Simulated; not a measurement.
# Bi2Mg2Ba, r2SCAN0: a self-consistent calculation at fixed positions

Program: an electronic-structure code (development build), plane waves with its own PAW datasets. The cell is strained, with displaced atoms. It was generated, and needn't be a real material.

## Input

Lengths are in Å, energies in eV and positions fractional. Keys for the starting density, mixing and convergence are left out.

```yaml
crystal:
  lattice:
    - [2.411128, 4.268806, -0.009869]
    - [-2.512252, 4.32719, 0.019807]
    - [-0.050193, 0.009704, 8.39053]
  atoms:
    - { symbol: Bi, position: [0.317439, 0.343687, 0.268413] }
    - { symbol: Bi, position: [0.668042, 0.651485, 0.734353] }
    - { symbol: Mg, position: [0.319032, 0.339927, 0.624249] }
    - { symbol: Mg, position: [0.68669, 0.66838, 0.351868] }
    - { symbol: Ba, position: [0.985443, 0.964127, 0.998682] }
kpoints:
  mp_grid: { grid: [3, 3, 1], shift: [0, 0, 0] }
magnetization:
  spin_polarized: false
scf:
  occupations: { method: fermi_dirac }
hamiltonian:
  pseudopotentials: { kind: paw }
  xc: r2scan0
basis:
  ecutwfc: 500
```

## Result

The hybrid ran on the mesh above. Its free energy and density were then corrected to a 4×4×2 mesh, by adding the change that an r2SCAN run showed between the two meshes.

- Free energy: -34638.4383 eV per cell, -6927.6877 eV per atom (its zero depends on the PAW datasets)
- Valence electrons: 60
- k-points at the start of the run: 5
- Spin: not polarised

Electrons near each atom are the smooth valence density's integral over a sphere (radii in Å: Bi 1.40, Mg 1.40, Ba 1.40). The spheres may overlap, only waves up to 11 Å⁻¹ are summed, and the values aren't ionic charges.

| Atom | Electrons |
|---|---|
| Bi 1 | 13.06 |
| Bi 2 | 13.02 |
| Mg 3 | 8.76 |
| Mg 4 | 8.78 |
| Ba 5 | 7.32 |

Long-wave Fourier components of the smooth valence density, as the integral over the cell of the density times exp(-iG·r), in electrons:

| h k l | d, Å | Re | Im |
|---|---|---|---|
| 0 0 1 | 8.390 | -6.78 | -0.78 |
| 0 1 0 | 4.315 | -15.2 | 1.26 |
| 1 1 0 | 4.297 | -14.4 | 1.51 |
| 1 0 0 | 4.228 | -10.7 | 0.16 |
| 0 0 2 | 4.195 | -17.7 | 0.10 |
| 0 1 1 | 3.856 | 4.79 | 1.80 |
| 1 1 1 | 3.828 | 19.4 | 2.41 |
| 1 1 -1 | 3.821 | 3.51 | -1.49 |
| 0 1 -1 | 3.820 | 17.5 | 1.95 |
| 1 0 -1 | 3.790 | 16.8 | 2.03 |
| 1 0 1 | 3.762 | 2.87 | 0.71 |
| 0 1 2 | 3.026 | 4.09 | -0.56 |
| 1 1 2 | 3.005 | 20.2 | 2.58 |
| 1 1 -2 | 2.999 | 3.49 | 3.80 |

This state isn't known to be the ground state.
